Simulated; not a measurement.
# ErS2Rb, LDA with spin-orbit coupling: a self-consistent calculation at fixed positions

Program: an electronic-structure code (development build), plane waves with its own PAW datasets. The cell is strained, with displaced atoms. It was generated, and needn't be a real material.

## Input

Lengths are in Å, energies in eV and positions fractional. Keys for the starting density, mixing and convergence are left out.

```yaml
crystal:
  lattice:
    - [4.020518, -0.125042, -0.014524]
    - [-2.118548, 3.651983, 0.112841]
    - [0.044772, -2.162814, 7.57065]
  atoms:
    - { symbol: Er, position: [0.54252, 0.008903, 0.526351], spin: 3, spin_axis: [-0.45336, -0.88144, -0.13241] }
    - { symbol: S, position: [0.16182, 0.414804, 0.693943] }
    - { symbol: S, position: [0.797566, 0.622305, 0.314319] }
    - { symbol: Rb, position: [0.996183, 0.986087, 0.014688] }
kpoints:
  mp_grid: { grid: [5, 5, 3], shift: [0.5, 0.0, 0.5] }
magnetization:
  noncollinear: true
  spin_orbit: true
scf:
  occupations: { method: fermi_dirac, width: 0.0818 }
hamiltonian:
  pseudopotentials: { kind: paw_fr }
  xc: lda
basis:
  ecutwfc: 420
```

## Result

- Free energy: -16793.0333 eV per cell, -4198.2583 eV per atom (its zero depends on the PAW datasets)
- Energy extrapolated to zero smearing: -16792.9518 eV per cell
- Valence electrons: 43
- k-points at the start of the run: 75
- Spin: spinor wavefunctions
- Total spin moment of the cell: about (-2.2, -1.1, -1.4) μB

Electrons near each atom are the smooth valence density's integral over a sphere (radii in Å: Er 1.40, S 1.32, Rb 1.40). The spheres may overlap, only waves up to 11 Å⁻¹ are summed, and the values aren't ionic charges. The spin moments are the program's own, under a smooth weight round each atom that overlaps its neighbours', so an atom can show some of a neighbour's spin and they needn't add up to the total.

| Atom | Electrons | Spin moment (x, y, z), μB |
|---|---|---|
| Er 1 | 20.00 | -1.92, -0.97, -1.23 |
| S 2 | 5.44 | -0.05, -0.03, -0.03 |
| S 3 | 5.28 | -0.07, -0.03, -0.04 |
| Rb 4 | 7.47 | 0.00, 0.00, 0.00 |

Long-wave Fourier components of the smooth valence density, as its integral over the cell times exp(-iG·r), in electrons:

| h k l | d, Å | Re | Im |
|---|---|---|---|
| 0 0 1 | 7.631 | -16.3 | 2.68 |
| 0 0 2 | 3.816 | 15.4 | -6.05 |
| 1 -1 0 | 3.571 | -9.00 | 3.43 |
| 0 1 -1 | 3.505 | -12.6 | -0.67 |
| 0 1 0 | 3.475 | 15.3 | 0.17 |
| 1 -1 1 | 3.398 | 13.0 | -7.90 |
| 1 0 0 | 3.389 | -7.40 | 4.57 |
| 1 0 -1 | 3.250 | 13.7 | -1.98 |
| 1 -1 -1 | 3.093 | 23.5 | 0.69 |
| 1 0 1 | 2.964 | 20.6 | -5.86 |
| 0 1 -2 | 2.957 | 22.9 | 4.64 |
| 0 1 1 | 2.905 | -5.53 | 2.47 |
| 1 -1 2 | 2.783 | -5.81 | 6.67 |
| 1 0 -2 | 2.706 | -8.56 | 0.16 |

This state isn't known to be the ground state. An open f shell has many self-consistent states, and a run often ends in a higher one.
